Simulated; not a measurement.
# BeSi, r2SCAN: a self-consistent calculation at fixed positions

Program: an electronic-structure code (development build), plane waves with its own PAW datasets. The cell is a known structure type with other elements put in, then strained and with its atoms displaced. It was generated, and needn't be a real material.

## Input

Lengths are in Å, energies in eV and positions fractional. Keys for the starting density, mixing and convergence are left out.

```yaml
crystal:
  lattice:
    - [-0.006913, 2.421153, 2.431004]
    - [2.419033, -0.006324, 2.430415]
    - [2.417979, 2.419511, -0.00527]
  atoms:
    - { symbol: Be, position: [0.993306, 0.004645, 0.993793] }
    - { symbol: Si, position: [0.495683, 0.469029, 0.525584] }
kpoints:
  mp_grid: { grid: [6, 6, 6], shift: [0.0, 0.0, 0.0] }
magnetization:
  spin_polarized: false
scf:
  occupations: { method: cold, width: 0.0147 }
  lower_state_search: "off"
hamiltonian:
  pseudopotentials: { kind: paw }
  xc: r2scan
basis:
  ecutwfc: 500
```

## Result

- Free energy: -730.9082 eV per cell, -365.4541 eV per atom (its zero depends on the PAW datasets)
- Energy extrapolated to zero smearing: -730.9082 eV per cell
- Valence electrons: 6
- k-points at the start of the run: 112
- Spin: not polarised

Electrons near each atom are the smooth valence density's integral over a sphere (radii in Å: Be 1.31, Si 1.40). The spheres may overlap, only waves up to 11 Å⁻¹ are summed, and the values aren't ionic charges.

| Atom | Electrons |
|---|---|
| Be 1 | 1.90 |
| Si 2 | 3.17 |

Long-wave Fourier components of the smooth valence density, as its integral over the cell times exp(-iG·r), in electrons:

| h k l | d, Å | Re | Im |
|---|---|---|---|
| 1 0 0 | 2.805 | -0.38 | 0.00 |
| 0 1 0 | 2.804 | -0.36 | -0.20 |
| 0 0 1 | 2.803 | -0.37 | 0.17 |
| 1 1 1 | 2.795 | -0.38 | -0.03 |
| 1 1 0 | 2.433 | 0.59 | 0.08 |
| 1 0 1 | 2.424 | 0.57 | -0.02 |
| 0 1 1 | 2.422 | 0.58 | 0.01 |
| 0 1 -1 | 1.719 | -0.20 | -0.05 |
| 1 0 -1 | 1.719 | -0.20 | -0.03 |
| 1 -1 0 | 1.716 | -0.21 | 0.02 |
| 2 1 1 | 1.716 | -0.21 | -0.02 |
| 1 2 1 | 1.714 | -0.20 | -0.04 |
| 1 1 2 | 1.710 | -0.21 | 0.01 |
| 1 1 -1 | 1.468 | 0.09 | 0.05 |

This state isn't known to be the ground state.
